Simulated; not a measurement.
# MgN2Be2, a composed functional: a self-consistent calculation at fixed positions

Program: an electronic-structure code (development build), plane waves with its own PAW datasets. The cell matches entry 1535035 of the Crystallography Open Database, at 1.046 times its volume per atom.

## Input

Lengths are in Å, energies in eV and positions fractional. Keys for the starting density, mixing and convergence are left out.

```yaml
crystal:
  lattice:
    - [1.499886, 2.597874, 0.0]
    - [-1.499886, 2.597874, 0.0]
    - [0.0, 0.0, 5.164565]
  atoms:
    - { symbol: Mg, position: [0.0, 0.0, 0.0] }
    - { symbol: "N", position: [0.33333, 0.33334, 0.2759] }
    - { symbol: "N", position: [0.66667, 0.66666, 0.7241] }
    - { symbol: Be, position: [0.33333, 0.33334, 0.622] }
    - { symbol: Be, position: [0.66667, 0.66666, 0.378] }
kpoints:
  mp_grid: { grid: [5, 5, 2], shift: [0, 0, 0] }
magnetization:
  spin_polarized: false
scf:
  occupations: { method: fermi_dirac }
hamiltonian:
  pseudopotentials: { kind: paw }
  xc:
    exchange: pbe
    correlation: pbe
    exx: { coeff: 0.358, omega: 0.262 }
basis:
  ecutwfc: 420
```

## Result

The hybrid ran on the mesh above. Its free energy and density were then corrected to a 7×7×4 mesh, by adding the change that a PBE run showed between the two meshes.

- Free energy: -2883.1874 eV per cell, -576.6375 eV per atom (its zero depends on the PAW datasets)
- Valence electrons: 24
- k-points at the start of the run: 10
- Spin: not polarised

Electrons near each atom are the smooth valence density's integral over a sphere (radii in Å: Mg 1.40, N 1.02, Be 1.31). The spheres may overlap, only waves up to 11 Å⁻¹ are summed, and the values aren't ionic charges.

| Atom | Electrons |
|---|---|
| Mg 1 | 9.48 |
| N 2 | 5.11 |
| N 3 | 5.11 |
| Be 4 | 3.35 |
| Be 5 | 3.35 |

Long-wave Fourier components of the smooth valence density, as the integral over the cell of the density times exp(-iG·r), in electrons:

| h k l | d, Å | Re | Im |
|---|---|---|---|
| 0 0 1 | 5.165 | 5.27 | 0.00 |
| 0 1 0 | 2.598 | 3.18 | 0.00 |
| 1 0 0 | 2.598 | 3.18 | 0.00 |
| 1 1 0 | 2.598 | 3.18 | 0.00 |
| 0 0 2 | 2.582 | 0.78 | 0.00 |
| 0 1 1 | 2.321 | 2.58 | 0.00 |
| 0 1 -1 | 2.321 | 11.2 | 0.00 |
| 1 0 1 | 2.321 | 2.58 | 0.00 |
| 1 0 -1 | 2.321 | 11.2 | 0.00 |
| 1 1 1 | 2.321 | 11.2 | 0.00 |
| 1 1 -1 | 2.321 | 2.58 | 0.00 |
| 0 1 2 | 1.831 | 7.96 | 0.00 |
| 0 1 -2 | 1.831 | 6.16 | 0.00 |
| 1 0 2 | 1.831 | 7.96 | 0.00 |

This state isn't known to be the ground state.
